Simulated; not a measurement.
# Si4U2, r2SCAN +U: a self-consistent calculation at fixed positions

Program: an electronic-structure code (development build), plane waves with its own PAW datasets. The cell matches entry 1539846 of the Crystallography Open Database, at 1.049 times its volume per atom.

## Input

Lengths are in Å, energies in eV and positions fractional. Keys for the starting density, mixing and convergence are left out.

```yaml
crystal:
  lattice:
    - [3.90045715, 0.0, 4.79556075]
    - [-1.95022857, 3.37789343, 0.0]
    - [3.90045715, 0.0, -4.79556075]
  atoms:
    - { symbol: Si, position: [0.41665, 0.6667, 0.91665] }
    - { symbol: Si, position: [0.91665, 0.6667, 0.41665] }
    - { symbol: Si, position: [0.0833, 0.3333, 0.5833] }
    - { symbol: Si, position: [0.5833, 0.3333, 0.0833] }
    - { symbol: U, position: [0.0, 0.0, 0.0], spin: 2.0 }
    - { symbol: U, position: [0.5, 0.0, 0.5], spin: 2.0 }
kpoints:
  mp_grid: { grid: [3, 5, 3], shift: [0.5, 0.0, 0.5] }
magnetization:
  spin_polarized: true
scf:
  occupations: { method: fermi_dirac }
hamiltonian:
  pseudopotentials: { kind: paw }
  xc: r2scan
  hubbard:
    projectors: all-electron-ortho-atomic
    sites: [{ species: U, l: f, u_eff: 5.75 }]
basis:
  ecutwfc: 500
```

## Result

- Free energy: -30753.5460 eV per cell, -5125.5910 eV per atom (its zero depends on the PAW datasets)
- Energy extrapolated to zero smearing: -30753.5173 eV per cell
- Valence electrons: 44
- k-points at the start of the run: 23 (the crystal's symmetry wasn't imposed)
- Spin: collinear
- Total spin moment of the cell: about 6.2 μB

Electrons near each atom are the smooth valence density's integral over a sphere (radii in Å: Si 1.40, U 1.40). The spheres may overlap, only waves up to 11 Å⁻¹ are summed, and the values aren't ionic charges. The spin moments are the program's own, from other spheres that don't overlap.

| Atom | Electrons | Spin moment, μB |
|---|---|---|
| Si 1 | 3.78 | -0.02 |
| Si 2 | 3.78 | -0.02 |
| Si 3 | 3.78 | -0.02 |
| Si 4 | 3.78 | -0.02 |
| U 5 | 10.91 | 2.89 |
| U 6 | 10.91 | 2.89 |

Long-wave Fourier components of the smooth valence density, as the integral over the cell of the density times exp(-iG·r), in electrons:

| h k l | d, Å | Re | Im |
|---|---|---|---|
| 1 0 -1 | 4.796 | 8.98 | 0.00 |
| 1 0 1 | 3.378 | 10.2 | 0.00 |
| 1 -1 1 | 3.378 | 10.2 | 0.00 |
| 0 1 0 | 3.378 | 10.2 | 0.00 |
| 0 0 2 | 2.762 | 11.3 | 0.00 |
| 2 0 0 | 2.762 | 11.3 | 0.00 |
| 0 1 -2 | 2.762 | 11.3 | 0.00 |
| 2 -1 0 | 2.762 | 11.3 | 0.00 |
| 1 -1 -1 | 2.762 | 11.3 | 0.00 |
| 1 1 -1 | 2.762 | 11.3 | 0.00 |
| 2 0 -2 | 2.398 | 8.75 | 0.00 |
| 1 0 -3 | 1.955 | 4.12 | 0.00 |
| 3 0 -1 | 1.955 | 4.12 | 0.00 |
| 1 1 -3 | 1.955 | 4.10 | 0.00 |

This state isn't known to be the ground state. An open f shell has many self-consistent states, and a run often ends in a higher one.
